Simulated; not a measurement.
# Pd2Si2Th, PBE: a self-consistent calculation at fixed positions

Program: an electronic-structure code (development build), plane waves with its own PAW datasets. The cell matches entry 1539346 of the Crystallography Open Database, at 1.028 times its volume per atom.

## Input

Lengths are in Å, energies in eV and positions fractional. Keys for the starting density, mixing and convergence are left out.

```yaml
crystal:
  lattice:
    - [0.0, 4.225932, 0.0]
    - [4.225932, 0.0, 0.0]
    - [2.112966, 2.112966, -5.00612]
  atoms:
    - { symbol: Pd, position: [0.75, 0.25, 0.5] }
    - { symbol: Pd, position: [0.25, 0.75, 0.5] }
    - { symbol: Si, position: [0.375, 0.375, 0.25] }
    - { symbol: Si, position: [0.625, 0.625, 0.75] }
    - { symbol: Th, position: [0.0, 0.0, 0.0] }
kpoints:
  mp_grid: { grid: [5, 5, 4], shift: [0.0, 0.0, 0.0] }
magnetization:
  spin_polarized: false
scf:
  occupations: { method: fermi_dirac }
  lower_state_search: "off"
hamiltonian:
  pseudopotentials: { kind: paw }
  xc: pbe
basis:
  ecutwfc: 420
```

## Result

- Free energy: -28455.6506 eV per cell, -5691.1301 eV per atom (its zero depends on the PAW datasets)
- Energy extrapolated to zero smearing: -28455.6103 eV per cell
- Valence electrons: 56
- k-points at the start of the run: 33
- Spin: not polarised

Electrons near each atom are the smooth valence density's integral over a sphere (radii in Å: Pd 1.40, Si 1.40, Th 1.40). The spheres may overlap, only waves up to 11 Å⁻¹ are summed, and the values aren't ionic charges.

| Atom | Electrons |
|---|---|
| Pd 1 | 17.59 |
| Pd 2 | 17.59 |
| Si 3 | 3.66 |
| Si 4 | 3.66 |
| Th 5 | 8.48 |

Long-wave Fourier components of the smooth valence density, as its integral over the cell times exp(-iG·r), in electrons:

| h k l | d, Å | Re | Im |
|---|---|---|---|
| 0 0 1 | 5.006 | -22.8 | 0.00 |
| 0 1 0 | 3.893 | 3.14 | 0.00 |
| 0 1 1 | 3.893 | 3.15 | 0.00 |
| 1 0 0 | 3.893 | 3.14 | 0.00 |
| 1 0 1 | 3.893 | 3.15 | 0.00 |
| 1 1 1 | 2.988 | -17.4 | 0.00 |
| 1 -1 0 | 2.988 | -17.4 | 0.00 |
| 0 1 2 | 2.619 | 3.65 | 0.00 |
| 0 1 -1 | 2.619 | 3.64 | 0.00 |
| 1 0 2 | 2.619 | 3.65 | 0.00 |
| 1 0 -1 | 2.619 | 3.64 | 0.00 |
| 1 1 0 | 2.566 | 22.8 | 0.00 |
| 1 1 2 | 2.566 | 22.8 | 0.00 |
| 1 -1 1 | 2.566 | 22.8 | 0.00 |

This state isn't known to be the ground state.
